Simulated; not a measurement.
# Mn, r2SCAN: a self-consistent calculation at fixed positions

Program: an electronic-structure code (development build), plane waves with its own PAW datasets. The system is an isolated atom, molecule or cluster in a periodic box.

## Input

Lengths are in Å, energies in eV and positions fractional. Keys for the starting density, mixing and convergence are left out.

```yaml
crystal:
  lattice:
    - [8.182194, 0.0, 0.0]
    - [0.0, 8.215008, 0.0]
    - [0.0, 0.0, 8.503729]
  atoms:
    - { symbol: Mn, position: [0.5, 0.5, 0.5], spin: 5.0 }
kpoints:
  mp_grid: { grid: [1, 1, 1], shift: [0.0, 0.0, 0.0] }
magnetization:
  spin_polarized: true
scf:
  occupations: { method: fermi_dirac, width: 0.0413 }
hamiltonian:
  pseudopotentials: { kind: paw }
  xc: r2scan
basis:
  ecutwfc: 500
```

## Result

- Free energy: -3900.8254 eV per cell, -3900.8254 eV per atom (its zero depends on the PAW datasets)
- Energy extrapolated to zero smearing: -3900.8254 eV per cell
- Valence electrons: 15
- k-points at the start of the run: 1
- Spin: collinear
- Total spin moment of the cell: about 5.0 μB

Electrons near each atom are the smooth valence density's integral over a sphere (radii in Å: Mn 1.40). The spheres may overlap, only waves up to 11 Å⁻¹ are summed, and the values aren't ionic charges. The spin moments are the program's own, from other spheres that don't overlap.

| Atom | Electrons | Spin moment, μB |
|---|---|---|
| Mn 1 | 13.51 | 5.02 |

Long-wave Fourier components of the smooth valence density, as its integral over the cell times exp(-iG·r), in electrons:

| h k l | d, Å | Re | Im |
|---|---|---|---|
| 0 0 1 | 8.504 | -14.1 | 0.00 |
| 0 1 0 | 8.215 | -14.0 | 0.00 |
| 1 0 0 | 8.182 | -14.0 | 0.00 |
| 0 1 1 | 5.908 | 13.2 | 0.00 |
| 0 1 -1 | 5.908 | 13.2 | 0.00 |
| 1 0 1 | 5.896 | 13.2 | 0.00 |
| 1 0 -1 | 5.896 | 13.2 | 0.00 |
| 1 1 0 | 5.797 | 13.2 | 0.00 |
| 1 -1 0 | 5.797 | 13.2 | 0.00 |
| 1 1 1 | 4.790 | -12.5 | 0.00 |
| 1 1 -1 | 4.790 | -12.5 | 0.00 |
| 1 -1 1 | 4.790 | -12.5 | 0.00 |
| 1 -1 -1 | 4.790 | -12.5 | 0.00 |
| 0 0 2 | 4.252 | 12.0 | 0.00 |

This state isn't known to be the ground state.
